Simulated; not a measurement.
# LaSi2Pd2, PBE: a self-consistent calculation at fixed positions

Program: an electronic-structure code (development build), plane waves with its own PAW datasets. The cell is a known structure type with other elements put in, then strained and with its atoms displaced. It was generated, and needn't be a real material.

## Input

Lengths are in Å, energies in eV and positions fractional. Keys for the starting density, mixing and convergence are left out.

```yaml
crystal:
  lattice:
    - [0.031787, 4.084515, 0.006157]
    - [4.233796, 0.031787, -0.020782]
    - [2.157182, 2.050925, -4.791384]
  atoms:
    - { symbol: La, position: [0.028912, 0.003612, 0.005199] }
    - { symbol: Si, position: [0.405093, 0.383114, 0.233878] }
    - { symbol: Si, position: [0.586681, 0.658393, 0.780843] }
    - { symbol: Pd, position: [0.779295, 0.268904, 0.48862] }
    - { symbol: Pd, position: [0.222464, 0.763687, 0.542872] }
kpoints:
  mp_grid: { grid: [5, 5, 4], shift: [0.0, 0.5, 0.5] }
magnetization:
  spin_polarized: false
scf:
  occupations: { method: fermi_dirac }
  lower_state_search: "off"
hamiltonian:
  pseudopotentials: { kind: paw }
  xc: pbe
basis:
  ecutwfc: 420
```

## Result

- Free energy: -21471.0496 eV per cell, -4294.2099 eV per atom (its zero depends on the PAW datasets)
- Energy extrapolated to zero smearing: -21471.0139 eV per cell
- Valence electrons: 55
- k-points at the start of the run: 50
- Spin: not polarised

Electrons near each atom are the smooth valence density's integral over a sphere (radii in Å: La 1.40, Si 1.40, Pd 1.40). The spheres may overlap, only waves up to 11 Å⁻¹ are summed, and the values aren't ionic charges.

| Atom | Electrons |
|---|---|
| La 1 | 8.36 |
| Si 2 | 3.91 |
| Si 3 | 4.04 |
| Pd 4 | 17.65 |
| Pd 5 | 17.67 |

Long-wave Fourier components of the smooth valence density, as the integral over the cell of the density times exp(-iG·r), in electrons:

| h k l | d, Å | Re | Im |
|---|---|---|---|
| 0 0 1 | 4.784 | -21.5 | 2.66 |
| 0 1 1 | 3.886 | -1.57 | 1.11 |
| 0 1 0 | 3.857 | 2.87 | 0.25 |
| 1 0 0 | 3.760 | 7.26 | -1.13 |
| 1 0 1 | 3.752 | 2.86 | -1.13 |
| 1 1 1 | 2.962 | -16.7 | 3.52 |
| 1 -1 0 | 2.917 | -16.8 | -2.45 |
| 0 1 2 | 2.560 | 9.47 | -2.27 |
| 0 1 -1 | 2.535 | 7.30 | -0.04 |
| 1 1 2 | 2.524 | 21.6 | -6.70 |
| 1 0 -1 | 2.518 | -3.61 | -1.01 |
| 1 1 0 | 2.513 | 22.2 | -2.68 |
| 1 0 2 | 2.510 | 0.19 | -0.07 |
| 1 -1 -1 | 2.501 | 21.4 | 3.38 |

This state isn't known to be the ground state.
